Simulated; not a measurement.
# SnTl3, PBE: a self-consistent calculation at fixed positions

Program: an electronic-structure code (development build), plane waves with its own PAW datasets. The cell is a known structure type with other elements put in, at an estimated volume. It was generated, and needn't be a real material.

## Input

Lengths are in Å, energies in eV and positions fractional. Keys for the starting density, mixing and convergence are left out.

```yaml
crystal:
  lattice:
    - [4.69496, 0.0, 0.0]
    - [0.0, 4.69496, 0.0]
    - [0.0, 0.0, 4.69496]
  atoms:
    - { symbol: Sn, position: [0.0, 0.0, 0.0] }
    - { symbol: Tl, position: [0.0, 0.5, 0.5] }
    - { symbol: Tl, position: [0.5, 0.0, 0.5] }
    - { symbol: Tl, position: [0.5, 0.5, 0.0] }
kpoints:
  mp_grid: { grid: [4, 4, 4], shift: [0.0, 0.0, 0.0] }
magnetization:
  spin_polarized: false
scf:
  occupations: { method: fermi_dirac, width: 0.0297 }
  lower_state_search: "off"
hamiltonian:
  pseudopotentials: { kind: paw }
  xc: pbe
basis:
  ecutwfc: 420
```

## Result

- Free energy: -40355.9440 eV per cell, -10088.9860 eV per atom (its zero depends on the PAW datasets)
- Energy extrapolated to zero smearing: -40355.9393 eV per cell
- Valence electrons: 53
- k-points at the start of the run: 10
- Spin: not polarised

Electrons near each atom are the smooth valence density's integral over a sphere (radii in Å: Sn 1.40, Tl 1.40). The spheres may overlap, only waves up to 11 Å⁻¹ are summed, and the values aren't ionic charges.

| Atom | Electrons |
|---|---|
| Sn 1 | 12.16 |
| Tl 2 | 11.29 |
| Tl 3 | 11.29 |
| Tl 4 | 11.29 |

Long-wave Fourier components of the smooth valence density, as its integral over the cell times exp(-iG·r), in electrons:

| h k l | d, Å | Re | Im |
|---|---|---|---|
| 0 0 1 | 4.695 | 1.12 | 0.00 |
| 0 1 0 | 4.695 | 1.12 | 0.00 |
| 1 0 0 | 4.695 | 1.12 | 0.00 |
| 0 1 1 | 3.320 | 1.17 | 0.00 |
| 0 1 -1 | 3.320 | 1.17 | 0.00 |
| 1 0 1 | 3.320 | 1.17 | 0.00 |
| 1 0 -1 | 3.320 | 1.17 | 0.00 |
| 1 1 0 | 3.320 | 1.17 | 0.00 |
| 1 -1 0 | 3.320 | 1.17 | 0.00 |
| 1 1 1 | 2.711 | 25.7 | 0.00 |
| 1 1 -1 | 2.711 | 25.7 | 0.00 |
| 1 -1 1 | 2.711 | 25.7 | 0.00 |
| 1 -1 -1 | 2.711 | 25.7 | 0.00 |
| 0 0 2 | 2.348 | 21.4 | 0.00 |

This state isn't known to be the ground state.
